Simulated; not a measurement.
# Zn8Cl4N4, PBE: a self-consistent calculation at fixed positions

Program: an electronic-structure code (development build), plane waves with its own PAW datasets. The cell is strained, with displaced atoms. It was generated, and needn't be a real material.

## Input

Lengths are in Å, energies in eV and positions fractional. Keys for the starting density, mixing and convergence are left out.

```yaml
crystal:
  lattice:
    - [5.997966, -0.019557, -0.004851]
    - [-0.023563, 7.257551, -0.007178]
    - [-0.004696, -0.005766, 5.849278]
  atoms:
    - { symbol: Zn, position: [0.36688, 0.337998, 0.667904] }
    - { symbol: Zn, position: [0.605342, 0.677431, 0.193753] }
    - { symbol: Zn, position: [0.11333, 0.827114, 0.168349] }
    - { symbol: Zn, position: [0.867151, 0.174301, 0.674131] }
    - { symbol: Zn, position: [0.015979, 0.445547, 0.311318] }
    - { symbol: Zn, position: [0.967387, 0.558649, 0.817229] }
    - { symbol: Zn, position: [0.47449, 0.95141, 0.817749] }
    - { symbol: Zn, position: [0.524186, 0.048326, 0.328168] }
    - { symbol: Cl, position: [0.572075, 0.622321, 0.625193] }
    - { symbol: Cl, position: [0.414459, 0.384246, 0.127201] }
    - { symbol: Cl, position: [0.924535, 0.127581, 0.120222] }
    - { symbol: Cl, position: [0.073298, 0.879011, 0.626106] }
    - { symbol: "N", position: [0.063388, 0.376909, 0.620927] }
    - { symbol: "N", position: [0.919757, 0.621093, 0.116328] }
    - { symbol: "N", position: [0.417478, 0.862025, 0.119457] }
    - { symbol: "N", position: [0.591541, 0.124346, 0.616179] }
kpoints:
  mp_grid: { grid: [3, 3, 3], shift: [0.5, 0.0, 0.5] }
magnetization:
  spin_polarized: false
scf:
  occupations: { method: fermi_dirac }
  lower_state_search: "off"
hamiltonian:
  pseudopotentials: { kind: paw }
  xc: pbe
basis:
  ecutwfc: 420
```

## Result

- Free energy: -32412.6495 eV per cell, -2025.7906 eV per atom (its zero depends on the PAW datasets)
- Energy extrapolated to zero smearing: -32412.6495 eV per cell
- Valence electrons: 144
- k-points at the start of the run: 14
- Spin: not polarised

Electrons near each atom are the smooth valence density's integral over a sphere (radii in Å: Zn 1.40, Cl 1.28, N 1.02). The spheres may overlap, only waves up to 11 Å⁻¹ are summed, and the values aren't ionic charges.

| Atom | Electrons |
|---|---|
| Zn 1 | 11.59 |
| Zn 2 | 11.84 |
| Zn 3 | 11.78 |
| Zn 4 | 12.12 |
| Zn 5 | 11.90 |
| Zn 6 | 11.94 |
| Zn 7 | 11.74 |
| Zn 8 | 11.78 |
| Cl 9 | 6.26 |
| Cl 10 | 6.24 |
| Cl 11 | 6.24 |
| Cl 12 | 6.23 |
| N 13 | 5.05 |
| N 14 | 5.06 |
| N 15 | 5.05 |
| N 16 | 5.13 |

Long-wave Fourier components of the smooth valence density, as its integral over the cell times exp(-iG·r), in electrons:

| h k l | d, Å | Re | Im |
|---|---|---|---|
| 0 1 0 | 7.257 | -0.80 | 1.00 |
| 1 0 0 | 5.998 | 0.28 | 0.89 |
| 0 0 1 | 5.849 | -1.33 | -0.28 |
| 1 -1 0 | 4.638 | -22.2 | 2.18 |
| 1 1 0 | 4.609 | -20.1 | -0.54 |
| 0 1 -1 | 4.559 | -18.0 | 19.5 |
| 0 1 1 | 4.550 | 17.9 | 20.6 |
| 1 0 -1 | 4.191 | 2.90 | -2.35 |
| 1 0 1 | 4.184 | 1.40 | -0.82 |
| 1 -1 1 | 3.634 | -4.12 | -8.76 |
| 1 -1 -1 | 3.634 | 3.51 | -7.09 |
| 0 2 0 | 3.629 | 9.11 | 0.62 |
| 1 1 -1 | 3.624 | 7.45 | -6.93 |
| 1 1 1 | 3.616 | -6.00 | -6.99 |

This state isn't known to be the ground state.
